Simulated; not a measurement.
# Ti3Ni, a composed functional: a self-consistent calculation at fixed positions

Program: an electronic-structure code (development build), plane waves with its own PAW datasets. The cell is a known structure type with other elements put in, at an estimated volume. It was generated, and needn't be a real material.

## Input

Lengths are in Å, energies in eV and positions fractional. Keys for the starting density, mixing and convergence are left out.

```yaml
crystal:
  lattice:
    - [4.064557, 0.0, 0.0]
    - [0.0, 4.064557, 0.0]
    - [0.0, 0.0, 3.513231]
  atoms:
    - { symbol: Ti, position: [0.5, 0.5, 0.0] }
    - { symbol: Ni, position: [0.0, 0.0, 0.0] }
    - { symbol: Ti, position: [0.0, 0.5, 0.5] }
    - { symbol: Ti, position: [0.5, 0.0, 0.5] }
kpoints:
  mp_grid: { grid: [3, 3, 3], shift: [0, 0, 0] }
magnetization:
  spin_polarized: false
scf:
  occupations: { method: fermi_dirac }
hamiltonian:
  pseudopotentials: { kind: paw }
  xc:
    exchange: pbe
    correlation: pbe
    exx: { coeff: 0.301, omega: 0.198 }
basis:
  ecutwfc: 420
```

## Result

The hybrid ran on the mesh above. Its free energy and density were then corrected to a 5×5×5 mesh, by adding the change that a PBE run showed between the two meshes.

- Free energy: -13333.7784 eV per cell, -3333.4446 eV per atom (its zero depends on the PAW datasets)
- Valence electrons: 54
- k-points at the start of the run: 6
- Spin: not polarised

Electrons near each atom are the smooth valence density's integral over a sphere (radii in Å: Ti 1.40, Ni 1.38). The spheres may overlap, only waves up to 11 Å⁻¹ are summed, and the values aren't ionic charges.

| Atom | Electrons |
|---|---|
| Ti 1 | 11.09 |
| Ni 2 | 17.96 |
| Ti 3 | 11.03 |
| Ti 4 | 11.03 |

Long-wave Fourier components of the smooth valence density, as its integral over the cell times exp(-iG·r), in electrons:

| h k l | d, Å | Re | Im |
|---|---|---|---|
| 0 1 0 | 4.065 | 6.43 | 0.00 |
| 1 0 0 | 4.065 | 6.43 | 0.00 |
| 0 0 1 | 3.513 | 6.50 | 0.00 |
| 1 1 0 | 2.874 | 6.56 | 0.00 |
| 1 -1 0 | 2.874 | 6.56 | 0.00 |
| 0 1 1 | 2.658 | 6.42 | 0.00 |
| 0 1 -1 | 2.658 | 6.42 | 0.00 |
| 1 0 1 | 2.658 | 6.42 | 0.00 |
| 1 0 -1 | 2.658 | 6.42 | 0.00 |
| 1 1 1 | 2.224 | 27.6 | 0.00 |
| 1 1 -1 | 2.224 | 27.6 | 0.00 |
| 1 -1 1 | 2.224 | 27.6 | 0.00 |
| 1 -1 -1 | 2.224 | 27.6 | 0.00 |
| 0 2 0 | 2.032 | 25.1 | 0.00 |

This state isn't known to be the ground state.
